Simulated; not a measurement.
# FeO3La, r2SCAN: a self-consistent calculation at fixed positions

Program: an electronic-structure code (development build), plane waves with its own PAW datasets. The cell is a known structure type with other elements put in, at an estimated volume. It was generated, and needn't be a real material.

## Input

Lengths are in Å, energies in eV and positions fractional. Keys for the starting density, mixing and convergence are left out.

```yaml
crystal:
  lattice:
    - [3.94448609, 0.0, 0.0]
    - [0.0, 3.94448609, 0.0]
    - [0.0, 0.0, 3.94448609]
  atoms:
    - { symbol: Fe, position: [0.5, 0.5, 0.5] }
    - { symbol: O, position: [0.5, 0.5, 0.0] }
    - { symbol: O, position: [0.0, 0.5, 0.5] }
    - { symbol: O, position: [0.5, 0.0, 0.5] }
    - { symbol: La, position: [0.0, 0.0, 0.0] }
kpoints:
  mp_grid: { grid: [5, 5, 5], shift: [0.0, 0.0, 0.0] }
magnetization:
  spin_polarized: false
scf:
  occupations: { method: fermi_dirac }
  lower_state_search: "off"
hamiltonian:
  pseudopotentials: { kind: paw }
  xc: r2scan
basis:
  ecutwfc: 500
```

## Result

- Free energy: -12460.5917 eV per cell, -2492.1183 eV per atom (its zero depends on the PAW datasets)
- Energy extrapolated to zero smearing: -12460.4995 eV per cell
- Valence electrons: 45
- k-points at the start of the run: 10
- Spin: not polarised

Electrons near each atom are the smooth valence density's integral over a sphere (radii in Å: Fe 1.40, O 0.95, La 1.40). The spheres may overlap, only waves up to 11 Å⁻¹ are summed, and the values aren't ionic charges.

| Atom | Electrons |
|---|---|
| Fe 1 | 16.38 |
| O 2 | 5.69 |
| O 3 | 5.69 |
| O 4 | 5.69 |
| La 5 | 8.00 |

Long-wave Fourier components of the smooth valence density, as the integral over the cell of the density times exp(-iG·r), in electrons:

| h k l | d, Å | Re | Im |
|---|---|---|---|
| 0 0 1 | 3.945 | -12.2 | 0.00 |
| 0 1 0 | 3.945 | -12.2 | 0.00 |
| 1 0 0 | 3.945 | -12.2 | 0.00 |
| 0 1 1 | 2.789 | 9.98 | 0.00 |
| 0 1 -1 | 2.789 | 9.98 | 0.00 |
| 1 0 1 | 2.789 | 9.98 | 0.00 |
| 1 0 -1 | 2.789 | 9.98 | 0.00 |
| 1 1 0 | 2.789 | 9.98 | 0.00 |
| 1 -1 0 | 2.789 | 9.98 | 0.00 |
| 1 1 1 | 2.277 | 3.48 | 0.00 |
| 1 1 -1 | 2.277 | 3.48 | 0.00 |
| 1 -1 1 | 2.277 | 3.48 | 0.00 |
| 1 -1 -1 | 2.277 | 3.48 | 0.00 |
| 0 0 2 | 1.972 | 18.4 | 0.00 |

This state isn't known to be the ground state. Spin polarisation was switched off, and a magnetic state may lie much lower.
